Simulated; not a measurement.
# B3Tl3Y3, r2SCAN: a self-consistent calculation at fixed positions

Program: an electronic-structure code (development build), plane waves with its own PAW datasets. The cell is a known structure type with other elements put in, at an estimated volume. It was generated, and needn't be a real material.

## Input

Lengths are in Å, energies in eV and positions fractional. Keys for the starting density, mixing and convergence are left out.

```yaml
crystal:
  lattice:
    - [3.721249, 6.445387, 0.0]
    - [-3.721249, 6.445387, 0.0]
    - [0.0, 0.0, 3.603099]
  atoms:
    - { symbol: B, position: [0.0, 0.0, 0.5] }
    - { symbol: Tl, position: [0.245, 0.755, 0.0] }
    - { symbol: Tl, position: [0.755, 0.0, 0.0] }
    - { symbol: Tl, position: [0.0, 0.245, 0.0] }
    - { symbol: B, position: [0.3333, 0.3334, 0.0] }
    - { symbol: B, position: [0.6667, 0.6666, 0.0] }
    - { symbol: "Y", position: [0.585, 0.415, 0.5] }
    - { symbol: "Y", position: [0.415, 0.0, 0.5] }
    - { symbol: "Y", position: [0.0, 0.585, 0.5] }
kpoints:
  mp_grid: { grid: [3, 3, 5], shift: [0.0, 0.0, 0.0] }
magnetization:
  spin_polarized: false
scf:
  occupations: { method: cold, width: 0.2036 }
  lower_state_search: "off"
hamiltonian:
  pseudopotentials: { kind: paw }
  xc: r2scan
basis:
  ecutwfc: 500
```

## Result

- Free energy: -46422.1055 eV per cell, -5158.0117 eV per atom (its zero depends on the PAW datasets)
- Energy extrapolated to zero smearing: -46422.1070 eV per cell
- Valence electrons: 81
- k-points at the start of the run: 12
- Spin: not polarised

Electrons near each atom are the smooth valence density's integral over a sphere (radii in Å: B 1.15, Tl 1.40, Y 1.40). The spheres may overlap, only waves up to 11 Å⁻¹ are summed, and the values aren't ionic charges.

| Atom | Electrons |
|---|---|
| B 1 | 2.49 |
| Tl 2 | 11.51 |
| Tl 3 | 11.51 |
| Tl 4 | 11.51 |
| B 5 | 2.38 |
| B 6 | 2.38 |
| Y 7 | 8.87 |
| Y 8 | 8.87 |
| Y 9 | 8.87 |

Long-wave Fourier components of the smooth valence density, as its integral over the cell times exp(-iG·r), in electrons:

| h k l | d, Å | Re | Im |
|---|---|---|---|
| 0 1 0 | 6.445 | 5.24 | 0.00 |
| 1 0 0 | 6.445 | 5.24 | 0.00 |
| 1 1 0 | 6.445 | 5.24 | 0.00 |
| 1 2 0 | 3.721 | -10.3 | 4.03 |
| 1 -1 0 | 3.721 | -10.3 | 4.03 |
| 2 1 0 | 3.721 | -10.3 | -4.03 |
| 0 0 1 | 3.603 | 7.65 | 0.00 |
| 0 2 0 | 3.223 | 3.62 | 0.00 |
| 2 0 0 | 3.223 | 3.62 | 0.00 |
| 2 2 0 | 3.223 | 3.62 | 0.00 |
| 0 1 1 | 3.145 | 8.80 | 0.00 |
| 0 1 -1 | 3.145 | 8.80 | 0.00 |
| 1 0 1 | 3.145 | 8.80 | 0.00 |
| 1 0 -1 | 3.145 | 8.80 | 0.00 |

This state isn't known to be the ground state.
